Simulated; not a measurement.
# Ru2, r2SCAN +U: a self-consistent calculation at fixed positions

Program: an electronic-structure code (development build), plane waves with its own PAW datasets. The cell is a known structure type with other elements put in, at an estimated volume. It was generated, and needn't be a real material.

## Input

Lengths are in Å, energies in eV and positions fractional. Keys for the starting density, mixing and convergence are left out.

```yaml
crystal:
  lattice:
    - [1.361086, 2.357467, 0.0]
    - [-1.361086, 2.357467, 0.0]
    - [0.0, 0.0, 4.298428]
  atoms:
    - { symbol: Ru, position: [0.33333, 0.33334, 0.25] }
    - { symbol: Ru, position: [0.66666, 0.66667, 0.75] }
kpoints:
  mp_grid: { grid: [7, 7, 4], shift: [0.0, 0.0, 0.0] }
magnetization:
  spin_polarized: false
scf:
  occupations: { method: cold, width: 0.0358 }
  lower_state_search: "off"
hamiltonian:
  pseudopotentials: { kind: paw }
  xc: r2scan
  hubbard:
    projectors: all-electron-ortho-atomic
    sites: [{ species: Ru, l: d, u_eff: 3.84 }]
basis:
  ecutwfc: 500
```

## Result

- Free energy: -11773.6188 eV per cell, -5886.8094 eV per atom (its zero depends on the PAW datasets)
- Energy extrapolated to zero smearing: -11773.6189 eV per cell
- Valence electrons: 32
- k-points at the start of the run: 24
- Spin: not polarised

Electrons near each atom are the smooth valence density's integral over a sphere (radii in Å: Ru 1.40). The spheres may overlap, only waves up to 11 Å⁻¹ are summed, and the values aren't ionic charges.

| Atom | Electrons |
|---|---|
| Ru 1 | 15.40 |
| Ru 2 | 15.40 |

Eigenvalues of the Hubbard occupation matrices (for one spin):

- Ru 1 4d: 0.69 0.72 0.72 0.74 0.74
- Ru 2 4d: 0.69 0.72 0.72 0.74 0.74

Long-wave Fourier components of the smooth valence density, as its integral over the cell times exp(-iG·r), in electrons:

| h k l | d, Å | Re | Im |
|---|---|---|---|
| 0 1 0 | 2.357 | -7.35 | 0.00 |
| 1 0 0 | 2.357 | -7.35 | 0.00 |
| 1 1 0 | 2.357 | -7.35 | 0.00 |
| 0 0 2 | 2.149 | -12.9 | 0.00 |
| 0 1 1 | 2.067 | -10.5 | 0.00 |
| 0 1 -1 | 2.067 | 10.5 | 0.00 |
| 1 0 1 | 2.067 | -10.5 | 0.00 |
| 1 0 -1 | 2.067 | 10.5 | 0.00 |
| 1 1 1 | 2.067 | 10.5 | 0.00 |
| 1 1 -1 | 2.067 | -10.5 | 0.00 |
| 0 1 2 | 1.588 | 3.60 | 0.00 |
| 0 1 -2 | 1.588 | 3.60 | 0.00 |
| 1 0 2 | 1.588 | 3.60 | 0.00 |
| 1 0 -2 | 1.588 | 3.60 | 0.00 |

This state isn't known to be the ground state.
